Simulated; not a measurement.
# LuO6RuBa2, PBE: a self-consistent calculation at fixed positions

Program: an electronic-structure code (development build), plane waves with its own PAW datasets. The cell is disordered. It was generated, and needn't be a real material.

## Input

Lengths are in Å, energies in eV and positions fractional. Keys for the starting density, mixing and convergence are left out.

```yaml
crystal:
  lattice:
    - [5.787262, 0.597339, -0.252076]
    - [-0.732736, 4.583829, 0.057812]
    - [-0.434575, 0.995787, 5.408372]
  atoms:
    - { symbol: Lu, position: [0.585385, 0.294137, 0.2345] }
    - { symbol: O, position: [0.835754, 0.595617, 0.886018] }
    - { symbol: O, position: [0.783913, 0.880197, 0.068695] }
    - { symbol: O, position: [0.898834, 0.884009, 0.673425] }
    - { symbol: O, position: [0.192964, 0.311987, 0.078665] }
    - { symbol: O, position: [0.947536, 0.146687, 0.157438] }
    - { symbol: O, position: [0.522889, 0.581733, 0.542364] }
    - { symbol: Ru, position: [0.70217, 0.21657, 0.75484] }
    - { symbol: Ba, position: [0.287948, 0.851032, 0.92267] }
    - { symbol: Ba, position: [0.094193, 0.480437, 0.464102] }
kpoints:
  mp_grid: { grid: [3, 4, 4], shift: [0.0, 0.5, 0.0] }
magnetization:
  spin_polarized: false
scf:
  occupations: { method: fermi_dirac }
  lower_state_search: "off"
hamiltonian:
  pseudopotentials: { kind: paw }
  xc: pbe
basis:
  ecutwfc: 420
```

## Result

- Free energy: -35906.3931 eV per cell, -3590.6393 eV per atom (its zero depends on the PAW datasets)
- Energy extrapolated to zero smearing: -35906.3103 eV per cell
- Valence electrons: 97
- k-points at the start of the run: 24
- Spin: not polarised

Electrons near each atom are the smooth valence density's integral over a sphere (radii in Å: Lu 1.40, O 0.95, Ru 1.40, Ba 1.40). The spheres may overlap, only waves up to 11 Å⁻¹ are summed, and the values aren't ionic charges.

| Atom | Electrons |
|---|---|
| Lu 1 | 22.93 |
| O 2 | 5.51 |
| O 3 | 5.57 |
| O 4 | 5.56 |
| O 5 | 5.65 |
| O 6 | 5.61 |
| O 7 | 5.55 |
| Ru 8 | 15.28 |
| Ba 9 | 7.54 |
| Ba 10 | 7.53 |

Long-wave Fourier components of the smooth valence density, as its integral over the cell times exp(-iG·r), in electrons:

| h k l | d, Å | Re | Im |
|---|---|---|---|
| 1 0 0 | 5.789 | -8.68 | 24.3 |
| 0 0 1 | 5.378 | 10.9 | -5.95 |
| 0 1 0 | 4.543 | -5.55 | -24.6 |
| 1 0 -1 | 4.137 | 7.05 | -8.69 |
| 0 1 1 | 3.870 | -9.00 | 3.57 |
| 1 0 1 | 3.769 | -0.66 | 12.1 |
| 1 -1 0 | 3.639 | -4.91 | -10.7 |
| 1 1 0 | 3.512 | 19.1 | 18.2 |
| 1 -1 -1 | 3.373 | 5.78 | 2.95 |
| 0 1 -1 | 3.174 | 24.9 | -9.01 |
| 1 1 1 | 3.081 | 2.04 | -4.32 |
| 2 0 0 | 2.895 | -1.45 | -13.4 |
| 1 1 -1 | 2.818 | -10.9 | 2.61 |
| 1 -1 1 | 2.749 | -5.63 | -6.93 |

This state isn't known to be the ground state.
